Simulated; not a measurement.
# CsZn4As3, a composed functional: a self-consistent calculation at fixed positions

Program: an electronic-structure code (development build), plane waves with its own PAW datasets. The cell is disordered. It was generated, and needn't be a real material.

## Input

Lengths are in Å, energies in eV and positions fractional. Keys for the starting density, mixing and convergence are left out.

```yaml
crystal:
  lattice:
    - [5.552577, 0.053398, 0.41463]
    - [0.245388, 5.374757, -1.103633]
    - [-0.801375, -0.251509, 6.857891]
  atoms:
    - { symbol: Cs, position: [0.156891, 0.386801, 0.657451] }
    - { symbol: Zn, position: [0.246295, 0.799541, 0.364057] }
    - { symbol: Zn, position: [0.519816, 0.913035, 0.779927] }
    - { symbol: Zn, position: [0.587182, 0.561973, 0.038923] }
    - { symbol: Zn, position: [0.697049, 0.661378, 0.430342] }
    - { symbol: As, position: [0.028581, 0.407792, 0.143584] }
    - { symbol: As, position: [0.159886, 0.931628, 0.025912] }
    - { symbol: As, position: [0.715753, 0.059468, 0.147394] }
kpoints:
  mp_grid: { grid: [3, 4, 3], shift: [0.0, 0.5, 0.0] }
magnetization:
  spin_polarized: false
scf:
  occupations: { method: cold, width: 0.2604 }
  lower_state_search: "off"
hamiltonian:
  pseudopotentials: { kind: paw }
  xc: { exchange: b88, correlation: vwn5 }
basis:
  ecutwfc: 420
```

## Result

- Free energy: -33916.3182 eV per cell, -4239.5398 eV per atom (its zero depends on the PAW datasets)
- Energy extrapolated to zero smearing: -33916.3180 eV per cell
- Valence electrons: 102
- k-points at the start of the run: 18
- Spin: not polarised

Electrons near each atom are the smooth valence density's integral over a sphere (radii in Å: Cs 1.40, Zn 1.40, As 1.40). The spheres may overlap, only waves up to 11 Å⁻¹ are summed, and the values aren't ionic charges.

| Atom | Electrons |
|---|---|
| Cs 1 | 6.73 |
| Zn 2 | 11.14 |
| Zn 3 | 11.09 |
| Zn 4 | 11.09 |
| Zn 5 | 11.09 |
| As 6 | 14.02 |
| As 7 | 13.97 |
| As 8 | 13.91 |

Long-wave Fourier components of the smooth valence density, as its integral over the cell times exp(-iG·r), in electrons:

| h k l | d, Å | Re | Im |
|---|---|---|---|
| 0 0 1 | 6.703 | 21.9 | -22.9 |
| 1 0 0 | 5.561 | -2.17 | 0.40 |
| 0 1 0 | 5.329 | 5.33 | 18.0 |
| 0 1 -1 | 4.763 | 7.88 | -13.7 |
| 1 0 -1 | 4.353 | -2.75 | 13.7 |
| 1 0 1 | 4.210 | 9.54 | -11.1 |
| 1 1 0 | 3.906 | -3.50 | -19.9 |
| 1 -1 0 | 3.792 | -10.4 | 9.63 |
| 0 1 1 | 3.757 | 9.15 | -4.39 |
| 1 1 -1 | 3.711 | 9.04 | 9.78 |
| 1 -1 1 | 3.530 | -3.22 | 5.65 |
| 0 0 2 | 3.352 | 7.38 | -12.7 |
| 0 1 -2 | 3.203 | 15.8 | 5.63 |
| 1 1 1 | 3.116 | 8.78 | -12.8 |

This state isn't known to be the ground state.
